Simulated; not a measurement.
# Ir2Ba6, PBE: a self-consistent calculation at fixed positions

Program: an electronic-structure code (development build), plane waves with its own PAW datasets. The cell is disordered. It was generated, and needn't be a real material.

## Input

Lengths are in Å, energies in eV and positions fractional. Keys for the starting density, mixing and convergence are left out.

```yaml
crystal:
  lattice:
    - [6.077848, -1.056694, -1.029724]
    - [0.018522, 6.631702, 0.452921]
    - [-0.013917, 1.079778, 7.408443]
  atoms:
    - { symbol: Ir, position: [0.636053, 0.531627, 0.420622] }
    - { symbol: Ir, position: [0.766951, 0.326173, 0.762948] }
    - { symbol: Ba, position: [0.378557, 0.971098, 0.804974] }
    - { symbol: Ba, position: [0.438724, 0.386404, 0.044821] }
    - { symbol: Ba, position: [0.351613, 0.888989, 0.352803] }
    - { symbol: Ba, position: [0.982299, 0.624055, 0.031033] }
    - { symbol: Ba, position: [0.837799, 0.051339, 0.156985] }
    - { symbol: Ba, position: [0.096719, 0.356343, 0.492731] }
kpoints:
  mp_grid: { grid: [3, 3, 3], shift: [0.0, 0.0, 0.0] }
magnetization:
  spin_polarized: false
scf:
  occupations: { method: fermi_dirac }
  lower_state_search: "off"
hamiltonian:
  pseudopotentials: { kind: paw }
  xc: pbe
basis:
  ecutwfc: 420
```

## Result

- Free energy: -59563.8588 eV per cell, -7445.4823 eV per atom (its zero depends on the PAW datasets)
- Energy extrapolated to zero smearing: -59563.6986 eV per cell
- Valence electrons: 94
- k-points at the start of the run: 14
- Spin: not polarised

Electrons near each atom are the smooth valence density's integral over a sphere (radii in Å: Ir 1.40, Ba 1.40). The spheres may overlap, only waves up to 11 Å⁻¹ are summed, and the values aren't ionic charges.

| Atom | Electrons |
|---|---|
| Ir 1 | 15.69 |
| Ir 2 | 15.78 |
| Ba 3 | 7.47 |
| Ba 4 | 7.49 |
| Ba 5 | 7.49 |
| Ba 6 | 7.51 |
| Ba 7 | 7.51 |
| Ba 8 | 7.45 |

Long-wave Fourier components of the smooth valence density, as its integral over the cell times exp(-iG·r), in electrons:

| h k l | d, Å | Re | Im |
|---|---|---|---|
| 0 0 1 | 7.226 | -2.40 | -1.71 |
| 0 1 0 | 6.430 | -17.2 | -12.3 |
| 1 0 0 | 6.079 | -7.59 | 15.4 |
| 0 1 1 | 5.314 | 23.2 | -1.84 |
| 1 0 -1 | 5.061 | 11.0 | -3.49 |
| 1 -1 0 | 4.771 | -10.0 | -12.8 |
| 1 -1 -1 | 4.565 | -12.4 | 17.1 |
| 0 1 -1 | 4.417 | -4.45 | -1.03 |
| 1 0 1 | 4.328 | 0.89 | 0.44 |
| 1 1 0 | 4.133 | 11.4 | -17.9 |
| 0 0 2 | 3.613 | 0.83 | 11.1 |
| 1 1 1 | 3.604 | 4.83 | 20.9 |
| 1 -1 1 | 3.576 | -0.60 | -18.0 |
| 1 1 -1 | 3.570 | -5.75 | 17.4 |

This state isn't known to be the ground state.
